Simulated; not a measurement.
# MoAs, PBE: a self-consistent calculation at fixed positions

Program: an electronic-structure code (development build), plane waves with its own PAW datasets. The cell is a known structure type with other elements put in, at an estimated volume. It was generated, and needn't be a real material.

## Input

Lengths are in Å, energies in eV and positions fractional. Keys for the starting density, mixing and convergence are left out.

```yaml
crystal:
  lattice:
    - [0.0, 2.8975415, 2.8975415]
    - [2.8975415, 0.0, 2.8975415]
    - [2.8975415, 2.8975415, 0.0]
  atoms:
    - { symbol: Mo, position: [0.0, 0.0, 0.0], spin: 3.0 }
    - { symbol: As, position: [0.25, 0.25, 0.25] }
kpoints:
  mp_grid: { grid: [5, 5, 5], shift: [0.0, 0.0, 0.0] }
magnetization:
  spin_polarized: true
scf:
  occupations: { method: fermi_dirac }
hamiltonian:
  pseudopotentials: { kind: paw }
  xc: pbe
basis:
  ecutwfc: 420
```

## Result

- Free energy: -9810.8821 eV per cell, -4905.4411 eV per atom (its zero depends on the PAW datasets)
- Energy extrapolated to zero smearing: -9810.8449 eV per cell
- Valence electrons: 29
- k-points at the start of the run: 10
- Spin: collinear
- Total spin moment of the cell: about 1.4 μB

Electrons near each atom are the smooth valence density's integral over a sphere (radii in Å: Mo 1.40, As 1.40). The spheres may overlap, only waves up to 11 Å⁻¹ are summed, and the values aren't ionic charges. The spin moments are the program's own, from other spheres that don't overlap.

| Atom | Electrons | Spin moment, μB |
|---|---|---|
| Mo 1 | 12.53 | 1.09 |
| As 2 | 14.37 | -0.06 |

Long-wave Fourier components of the smooth valence density, as its integral over the cell times exp(-iG·r), in electrons:

| h k l | d, Å | Re | Im |
|---|---|---|---|
| 0 0 1 | 3.346 | 8.49 | -10.8 |
| 0 1 0 | 3.346 | 8.49 | -10.8 |
| 1 0 0 | 3.346 | 8.49 | -10.8 |
| 1 1 1 | 3.346 | 8.49 | 10.8 |
| 0 1 1 | 2.897 | -2.41 | 0.00 |
| 1 0 1 | 2.897 | -2.41 | 0.00 |
| 1 1 0 | 2.897 | -2.41 | 0.00 |
| 0 1 -1 | 2.049 | 11.9 | 0.00 |
| 1 0 -1 | 2.049 | 11.9 | 0.00 |
| 1 1 2 | 2.049 | 11.9 | 0.00 |
| 1 2 1 | 2.049 | 11.9 | 0.00 |
| 1 -1 0 | 2.049 | 11.9 | 0.00 |
| 2 1 1 | 2.049 | 11.9 | 0.00 |
| 1 1 -1 | 1.747 | 3.32 | -6.08 |

This state isn't known to be the ground state.
